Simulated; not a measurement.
# B2N3La3Ni2, PBE: a self-consistent calculation at fixed positions

Program: an electronic-structure code (development build), plane waves with its own PAW datasets. The cell is a known structure type with other elements put in, at an estimated volume. It was generated, and needn't be a real material.

## Input

Lengths are in Å, energies in eV and positions fractional. Keys for the starting density, mixing and convergence are left out.

```yaml
crystal:
  lattice:
    - [0.0, 3.632869, 0.0]
    - [3.632869, 0.0, 0.0]
    - [1.816434, 1.816434, -10.286383]
  atoms:
    - { symbol: B, position: [0.19767, 0.19767, 0.60466] }
    - { symbol: B, position: [0.80233, 0.80233, 0.39534] }
    - { symbol: "N", position: [0.11431, 0.11431, 0.77138] }
    - { symbol: "N", position: [0.88569, 0.88569, 0.22862] }
    - { symbol: La, position: [0.37306, 0.37306, 0.25388] }
    - { symbol: La, position: [0.62694, 0.62694, 0.74612] }
    - { symbol: "N", position: [0.5, 0.5, 0.0] }
    - { symbol: La, position: [0.0, 0.0, 0.0] }
    - { symbol: Ni, position: [0.25, 0.75, 0.5] }
    - { symbol: Ni, position: [0.75, 0.25, 0.5] }
kpoints:
  mp_grid: { grid: [5, 5, 2], shift: [0.0, 0.0, 0.0] }
magnetization:
  spin_polarized: false
scf:
  occupations: { method: fermi_dirac, width: 0.1152 }
  lower_state_search: "off"
hamiltonian:
  pseudopotentials: { kind: paw }
  xc: pbe
basis:
  ecutwfc: 420
```

## Result

- Free energy: -31902.4846 eV per cell, -3190.2485 eV per atom (its zero depends on the PAW datasets)
- Energy extrapolated to zero smearing: -31902.3831 eV per cell
- Valence electrons: 90
- k-points at the start of the run: 18
- Spin: not polarised

Electrons near each atom are the smooth valence density's integral over a sphere (radii in Å: B 1.15, N 1.02, La 1.40, Ni 1.38). The spheres may overlap, only waves up to 11 Å⁻¹ are summed, and the values aren't ionic charges.

| Atom | Electrons |
|---|---|
| B 1 | 2.98 |
| B 2 | 2.98 |
| N 3 | 4.91 |
| N 4 | 4.91 |
| La 5 | 8.40 |
| La 6 | 8.40 |
| N 7 | 4.77 |
| La 8 | 8.47 |
| Ni 9 | 18.15 |
| Ni 10 | 18.15 |

Long-wave Fourier components of the smooth valence density, as its integral over the cell times exp(-iG·r), in electrons:

| h k l | d, Å | Re | Im |
|---|---|---|---|
| 0 0 1 | 10.286 | -23.8 | 0.00 |
| 0 0 2 | 5.143 | 22.1 | 0.00 |
| 0 1 0 | 3.578 | 0.94 | 0.00 |
| 0 1 1 | 3.578 | 0.94 | 0.00 |
| 1 0 0 | 3.578 | 0.94 | 0.00 |
| 1 0 1 | 3.578 | 0.94 | 0.00 |
| 0 0 3 | 3.429 | -21.0 | 0.00 |
| 0 1 2 | 3.210 | 1.03 | 0.00 |
| 1 0 2 | 3.210 | 1.03 | 0.00 |
| 0 1 -1 | 3.210 | 1.03 | 0.00 |
| 1 0 -1 | 3.210 | 1.03 | 0.00 |
| 0 1 3 | 2.723 | 1.14 | 0.00 |
| 0 1 -2 | 2.723 | 1.14 | 0.00 |
| 1 0 3 | 2.723 | 1.14 | 0.00 |

This state isn't known to be the ground state.
